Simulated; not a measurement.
# O2Cl2Ti2Sr2F4Zn2, r2SCAN: a self-consistent calculation at fixed positions

Program: an electronic-structure code (development build), plane waves with its own PAW datasets. The cell is a stack of two films. It was generated, and needn't be a real material.

## Input

Lengths are in Å, energies in eV and positions fractional. Keys for the starting density, mixing and convergence are left out.

```yaml
crystal:
  lattice:
    - [3.751051, 0.00519, 0.014905]
    - [0.004903, 3.513386, -0.012634]
    - [0.067618, -0.060667, 17.25908]
  atoms:
    - { symbol: O, position: [0.486905, 0.023963, 0.185801] }
    - { symbol: O, position: [0.989835, 0.515825, 0.235866] }
    - { symbol: Cl, position: [0.980275, 0.517267, 0.069047] }
    - { symbol: Cl, position: [0.483559, 0.012414, 0.348204] }
    - { symbol: Ti, position: [0.974481, 0.006651, 0.160437] }
    - { symbol: Ti, position: [0.482537, 0.525009, 0.26097] }
    - { symbol: Sr, position: [0.138469, 0.038118, 0.762761] }
    - { symbol: Sr, position: [0.630594, 0.532036, 0.931984] }
    - { symbol: F, position: [0.140783, 0.54897, 0.845449] }
    - { symbol: F, position: [0.635177, 0.047646, 0.843395] }
    - { symbol: Zn, position: [0.121837, 0.539321, 0.573838] }
    - { symbol: Zn, position: [0.619648, 0.04209, 0.573356] }
    - { symbol: F, position: [0.623252, 0.532543, 0.663366] }
    - { symbol: F, position: [0.126938, 0.057961, 0.486512] }
kpoints:
  mp_grid: { grid: [5, 5, 1], shift: [0.0, 0.5, 0.0] }
magnetization:
  spin_polarized: false
scf:
  occupations: { method: cold, width: 0.0205 }
  lower_state_search: "off"
hamiltonian:
  pseudopotentials: { kind: paw }
  xc: r2scan
basis:
  ecutwfc: 500
```

## Result

- Free energy: -25328.0903 eV per cell, -1809.1493 eV per atom (its zero depends on the PAW datasets)
- Energy extrapolated to zero smearing: -25328.0901 eV per cell
- Valence electrons: 122
- k-points at the start of the run: 13
- Spin: not polarised

Electrons near each atom are the smooth valence density's integral over a sphere (radii in Å: O 0.95, Cl 1.28, Ti 1.40, Sr 1.40, F 0.96, Zn 1.40). The spheres may overlap, only waves up to 11 Å⁻¹ are summed, and the values aren't ionic charges.

| Atom | Electrons |
|---|---|
| O 1 | 5.83 |
| O 2 | 5.82 |
| Cl 3 | 6.41 |
| Cl 4 | 6.33 |
| Ti 5 | 11.54 |
| Ti 6 | 11.52 |
| Sr 7 | 8.17 |
| Sr 8 | 8.20 |
| F 9 | 6.82 |
| F 10 | 6.82 |
| Zn 11 | 11.18 |
| Zn 12 | 11.16 |
| F 13 | 6.68 |
| F 14 | 6.66 |

Long-wave Fourier components of the smooth valence density, as its integral over the cell times exp(-iG·r), in electrons:

| h k l | d, Å | Re | Im |
|---|---|---|---|
| 0 0 1 | 17.258 | -3.86 | -0.49 |
| 0 0 2 | 8.629 | -14.1 | -14.8 |
| 0 0 3 | 5.753 | -23.8 | 31.3 |
| 0 0 4 | 4.315 | -4.15 | -12.4 |
| 1 0 0 | 3.751 | -0.45 | -0.15 |
| 1 0 1 | 3.671 | 3.62 | 7.39 |
| 1 0 -1 | 3.659 | 5.86 | 6.48 |
| 0 1 0 | 3.513 | -0.05 | -0.42 |
| 0 0 5 | 3.452 | 9.64 | 1.81 |
| 1 0 2 | 3.450 | 11.3 | -9.23 |
| 0 1 -1 | 3.447 | -7.18 | 5.11 |
| 0 1 1 | 3.438 | -6.41 | 0.10 |
| 1 0 -2 | 3.430 | 3.41 | 11.7 |
| 0 1 -2 | 3.262 | 0.99 | -0.42 |

This state isn't known to be the ground state.
